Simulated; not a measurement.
# Ni4P4Pr2, PBE: a self-consistent calculation at fixed positions

Program: an electronic-structure code (development build), plane waves with its own PAW datasets. The cell is strained, with displaced atoms. It was generated, and needn't be a real material.

## Input

Lengths are in Å, energies in eV and positions fractional. Keys for the starting density, mixing and convergence are left out.

```yaml
crystal:
  lattice:
    - [-2.148643, 1.904607, 4.852455]
    - [3.99196, 0.011406, -0.131858]
    - [2.171456, 6.010476, -4.966457]
  atoms:
    - { symbol: Ni, position: [0.11372, 0.247547, 0.634546] }
    - { symbol: Ni, position: [0.632045, 0.254865, 0.134711] }
    - { symbol: Ni, position: [0.395046, 0.776264, 0.883344] }
    - { symbol: Ni, position: [0.865601, 0.757925, 0.385639] }
    - { symbol: P, position: [0.067851, 0.395935, 0.311936] }
    - { symbol: P, position: [0.568756, 0.382725, 0.81001] }
    - { symbol: P, position: [0.442017, 0.619927, 0.182477] }
    - { symbol: P, position: [0.933224, 0.61979, 0.692021] }
    - { symbol: Pr, position: [0.973606, 0.992971, 0.998115] }
    - { symbol: Pr, position: [0.501911, 0.041746, 0.508307] }
kpoints:
  mp_grid: { grid: [4, 5, 3], shift: [0.0, 0.5, 0.0] }
magnetization:
  spin_polarized: false
scf:
  occupations: { method: fermi_dirac }
  lower_state_search: "off"
hamiltonian:
  pseudopotentials: { kind: paw }
  xc: pbe
basis:
  ecutwfc: 420
```

## Result

- Free energy: -40259.6562 eV per cell, -4025.9656 eV per atom (its zero depends on the PAW datasets)
- Energy extrapolated to zero smearing: -40259.2567 eV per cell
- Valence electrons: 118
- k-points at the start of the run: 31
- Spin: not polarised

Electrons near each atom are the smooth valence density's integral over a sphere (radii in Å: Ni 1.38, P 1.39, Pr 1.40). The spheres may overlap, only waves up to 11 Å⁻¹ are summed, and the values aren't ionic charges.

| Atom | Electrons |
|---|---|
| Ni 1 | 17.93 |
| Ni 2 | 18.00 |
| Ni 3 | 18.01 |
| Ni 4 | 17.96 |
| P 5 | 4.82 |
| P 6 | 4.96 |
| P 7 | 4.91 |
| P 8 | 4.96 |
| Pr 9 | 10.52 |
| Pr 10 | 10.52 |

Long-wave Fourier components of the smooth valence density, as its integral over the cell times exp(-iG·r), in electrons:

| h k l | d, Å | Re | Im |
|---|---|---|---|
| 0 0 1 | 7.391 | 0.02 | 1.00 |
| 1 0 0 | 4.912 | -0.93 | 5.35 |
| 1 0 -1 | 4.806 | -45.4 | -1.42 |
| 1 -1 -1 | 3.770 | 5.75 | 2.83 |
| 0 0 2 | 3.696 | 7.13 | -0.65 |
| 1 0 1 | 3.623 | 5.58 | 1.05 |
| 0 1 0 | 3.599 | 9.40 | -1.54 |
| 1 -1 0 | 3.523 | 0.03 | 0.44 |
| 1 0 -2 | 3.497 | 0.52 | 3.28 |
| 0 1 1 | 3.462 | 1.17 | 3.99 |
| 1 -1 -2 | 3.215 | 0.91 | -2.53 |
| 0 1 -1 | 3.049 | 0.80 | -0.40 |
| 0 1 2 | 2.814 | -36.2 | 7.80 |
| 1 -1 1 | 2.802 | -36.9 | 2.44 |

This state isn't known to be the ground state.
